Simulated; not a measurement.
# Th2Si4Mn4, a composed functional: a self-consistent calculation at fixed positions

Program: an electronic-structure code (development build), plane waves with its own PAW datasets. The cell is strained, with displaced atoms. It was generated, and needn't be a real material.

## Input

Lengths are in Å, energies in eV and positions fractional. Keys for the starting density, mixing and convergence are left out.

```yaml
crystal:
  lattice:
    - [-0.008355, 8.043153, -0.203178]
    - [3.990973, -0.004178, -0.038855]
    - [2.044095, 2.14125, -5.298837]
  atoms:
    - { symbol: Th, position: [0.007236, 0.988135, 0.001911] }
    - { symbol: Th, position: [0.500174, 0.996579, 0.997471] }
    - { symbol: Si, position: [0.190611, 0.383825, 0.232605] }
    - { symbol: Si, position: [0.69705, 0.392609, 0.227147] }
    - { symbol: Si, position: [0.304966, 0.604891, 0.782851] }
    - { symbol: Si, position: [0.804592, 0.597232, 0.779429] }
    - { symbol: Mn, position: [0.374174, 0.246765, 0.494474] }
    - { symbol: Mn, position: [0.876529, 0.251789, 0.490413] }
    - { symbol: Mn, position: [0.118644, 0.741106, 0.502994] }
    - { symbol: Mn, position: [0.626346, 0.756512, 0.498539] }
kpoints:
  mp_grid: { grid: [3, 5, 4], shift: [0.5, 0.0, 0.5] }
magnetization:
  spin_polarized: false
scf:
  occupations: { method: cold, width: 0.0337 }
  lower_state_search: "off"
hamiltonian:
  pseudopotentials: { kind: paw }
  xc:
    exchange: { pbe: { weight: 1.0, kappa: 1.223, mu: 0.1738 } }
    correlation: { pbe: { weight: 1.0, beta: 0.0849 } }
basis:
  ecutwfc: 420
```

## Result

- Free energy: -44320.9205 eV per cell, -4432.0920 eV per atom (its zero depends on the PAW datasets)
- Energy extrapolated to zero smearing: -44320.9205 eV per cell
- Valence electrons: 100
- k-points at the start of the run: 30
- Spin: not polarised

Electrons near each atom are the smooth valence density's integral over a sphere (radii in Å: Th 1.40, Si 1.40, Mn 1.40). The spheres may overlap, only waves up to 11 Å⁻¹ are summed, and the values aren't ionic charges.

| Atom | Electrons |
|---|---|
| Th 1 | 8.59 |
| Th 2 | 8.58 |
| Si 3 | 3.82 |
| Si 4 | 3.77 |
| Si 5 | 3.73 |
| Si 6 | 3.73 |
| Mn 7 | 14.60 |
| Mn 8 | 14.67 |
| Mn 9 | 14.64 |
| Mn 10 | 14.62 |

Long-wave Fourier components of the smooth valence density, as its integral over the cell times exp(-iG·r), in electrons:

| h k l | d, Å | Re | Im |
|---|---|---|---|
| 1 0 0 | 7.376 | 0.73 | -0.05 |
| 1 0 1 | 5.399 | -0.12 | -0.96 |
| 0 0 1 | 5.223 | -34.9 | -1.16 |
| 2 0 1 | 3.815 | 6.28 | -0.38 |
| 0 1 1 | 3.752 | 4.77 | 0.56 |
| 0 1 0 | 3.704 | 5.45 | 0.32 |
| 2 0 0 | 3.688 | 6.48 | -0.54 |
| 1 0 -1 | 3.633 | -0.96 | -0.28 |
| 1 1 1 | 3.542 | 1.15 | -0.77 |
| 1 -1 0 | 3.530 | -0.62 | -0.28 |
| 1 -1 -1 | 3.176 | 0.01 | -0.47 |
| 1 1 0 | 3.127 | -1.50 | 0.60 |
| 1 0 2 | 2.845 | -0.28 | -0.17 |
| 2 -1 0 | 2.835 | -29.9 | -1.03 |

This state isn't known to be the ground state.
